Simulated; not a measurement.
# YCaLa, HSE06 with spin-orbit coupling: a self-consistent calculation at fixed positions

Program: an electronic-structure code (development build), plane waves with its own PAW datasets. The cell is a known structure type with other elements put in, at an estimated volume. It was generated, and needn't be a real material.

## Input

Lengths are in Å, energies in eV and positions fractional. Keys for the starting density, mixing and convergence are left out.

```yaml
crystal:
  lattice:
    - [0.0, 5.794442, 0.0]
    - [5.794442, 0.0, 0.0]
    - [2.897221, 2.897221, -6.099035]
  atoms:
    - { symbol: "Y", position: [0.0, 0.0, 0.0] }
    - { symbol: Ca, position: [0.25, 0.75, 0.5] }
    - { symbol: La, position: [0.5, 0.5, 0.0] }
kpoints:
  mp_grid: { grid: [2, 2, 2], shift: [0, 0, 0] }
magnetization:
  noncollinear: true
  spin_orbit: true
scf:
  occupations: { method: cold, width: 0.0468 }
hamiltonian:
  pseudopotentials: { kind: paw_fr }
  xc: hse06
basis:
  ecutwfc: 420
```

## Result

The hybrid ran on the mesh above. Its free energy and density were then corrected to a 4×4×3 mesh, by adding the change that a PBE run showed between the two meshes.

- Free energy: -11917.5017 eV per cell, -3972.5006 eV per atom (its zero depends on the PAW datasets)
- Valence electrons: 32
- k-points at the start of the run: 4
- Spin: spinor wavefunctions, with every site's spin moment under 0.01 μB

Electrons near each atom are the smooth valence density's integral over a sphere (radii in Å: Y 1.40, Ca 1.40, La 1.40). The spheres may overlap, only waves up to 11 Å⁻¹ are summed, and the values aren't ionic charges.

| Atom | Electrons |
|---|---|
| Y 1 | 8.57 |
| Ca 2 | 8.22 |
| La 3 | 8.01 |

Long-wave Fourier components of the smooth valence density, as its integral over the cell times exp(-iG·r), in electrons:

| h k l | d, Å | Re | Im |
|---|---|---|---|
| 0 0 1 | 6.099 | 8.66 | 0.00 |
| 0 1 0 | 5.234 | 0.69 | 7.64 |
| 0 1 1 | 5.234 | 0.70 | -7.65 |
| 1 0 0 | 5.234 | 0.69 | -7.64 |
| 1 0 1 | 5.234 | 0.70 | 7.65 |
| 1 1 1 | 4.097 | 5.54 | 0.00 |
| 1 -1 0 | 4.097 | 5.52 | 0.01 |
| 1 1 0 | 3.401 | 16.5 | 0.00 |
| 1 1 2 | 3.401 | 16.5 | 0.00 |
| 1 -1 1 | 3.401 | 16.5 | 0.00 |
| 1 -1 -1 | 3.401 | 16.5 | 0.00 |
| 0 1 2 | 3.328 | 1.10 | 5.68 |
| 0 1 -1 | 3.328 | 1.09 | -5.69 |
| 1 0 2 | 3.328 | 1.10 | -5.68 |

A later search on this cell and these settings reached a lower state, so the state above isn't the ground state.
